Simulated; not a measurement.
# K2LiF4, r2SCAN: a self-consistent calculation at fixed positions

Program: an electronic-structure code (development build), plane waves with its own PAW datasets. The cell is a known structure type with other elements put in, then strained and with its atoms displaced. It was generated, and needn't be a real material.

## Input

Lengths are in Å, energies in eV and positions fractional. Keys for the starting density, mixing and convergence are left out.

```yaml
crystal:
  lattice:
    - [6.158515, 0.090893, -0.031801]
    - [0.090893, 6.10833, -0.116218]
    - [-0.01879, -0.068667, 3.591816]
  atoms:
    - { symbol: K, position: [0.975836, 0.489115, 0.491808] }
    - { symbol: K, position: [0.497632, 0.991556, 0.508771] }
    - { symbol: Li, position: [0.976212, 0.997774, 0.008444] }
    - { symbol: F, position: [0.225672, 0.243527, 0.034065] }
    - { symbol: F, position: [0.75995, 0.250143, 0.000179] }
    - { symbol: F, position: [0.764331, 0.774966, 0.990934] }
    - { symbol: F, position: [0.218673, 0.745353, 0.996002] }
kpoints:
  mp_grid: { grid: [3, 3, 5], shift: [0.0, 0.5, 0.5] }
magnetization:
  spin_polarized: false
scf:
  occupations: { method: fermi_dirac }
  lower_state_search: "off"
hamiltonian:
  pseudopotentials: { kind: paw }
  xc: r2scan
basis:
  ecutwfc: 500
```

## Result

- Free energy: -6534.2608 eV per cell, -933.4658 eV per atom (its zero depends on the PAW datasets)
- Energy extrapolated to zero smearing: -6534.1200 eV per cell
- Valence electrons: 49
- k-points at the start of the run: 23
- Spin: not polarised

Electrons near each atom are the smooth valence density's integral over a sphere (radii in Å: K 1.40, Li 1.40, F 0.96). The spheres may overlap, only waves up to 11 Å⁻¹ are summed, and the values aren't ionic charges.

| Atom | Electrons |
|---|---|
| K 1 | 7.83 |
| K 2 | 7.81 |
| Li 3 | 3.05 |
| F 4 | 6.59 |
| F 5 | 6.62 |
| F 6 | 6.64 |
| F 7 | 6.59 |

Long-wave Fourier components of the smooth valence density, as its integral over the cell times exp(-iG·r), in electrons:

| h k l | d, Å | Re | Im |
|---|---|---|---|
| 1 0 0 | 6.156 | 5.63 | 1.57 |
| 0 1 0 | 6.103 | 3.44 | -0.16 |
| 1 1 0 | 4.399 | -10.7 | -0.15 |
| 1 -1 0 | 4.272 | -10.8 | 0.47 |
| 0 0 1 | 3.590 | 14.3 | -0.87 |
| 0 1 -1 | 3.147 | 4.59 | -0.29 |
| 1 0 -1 | 3.114 | 6.04 | 0.67 |
| 1 0 1 | 3.088 | 3.43 | -0.89 |
| 2 0 0 | 3.078 | -9.76 | 0.14 |
| 0 2 0 | 3.051 | -10.0 | 2.27 |
| 0 1 1 | 3.044 | 1.17 | 0.60 |
| 1 1 -1 | 2.829 | 11.9 | 2.00 |
| 2 1 0 | 2.781 | 1.17 | -0.38 |
| 1 -1 1 | 2.776 | 11.2 | -0.21 |

This state isn't known to be the ground state.
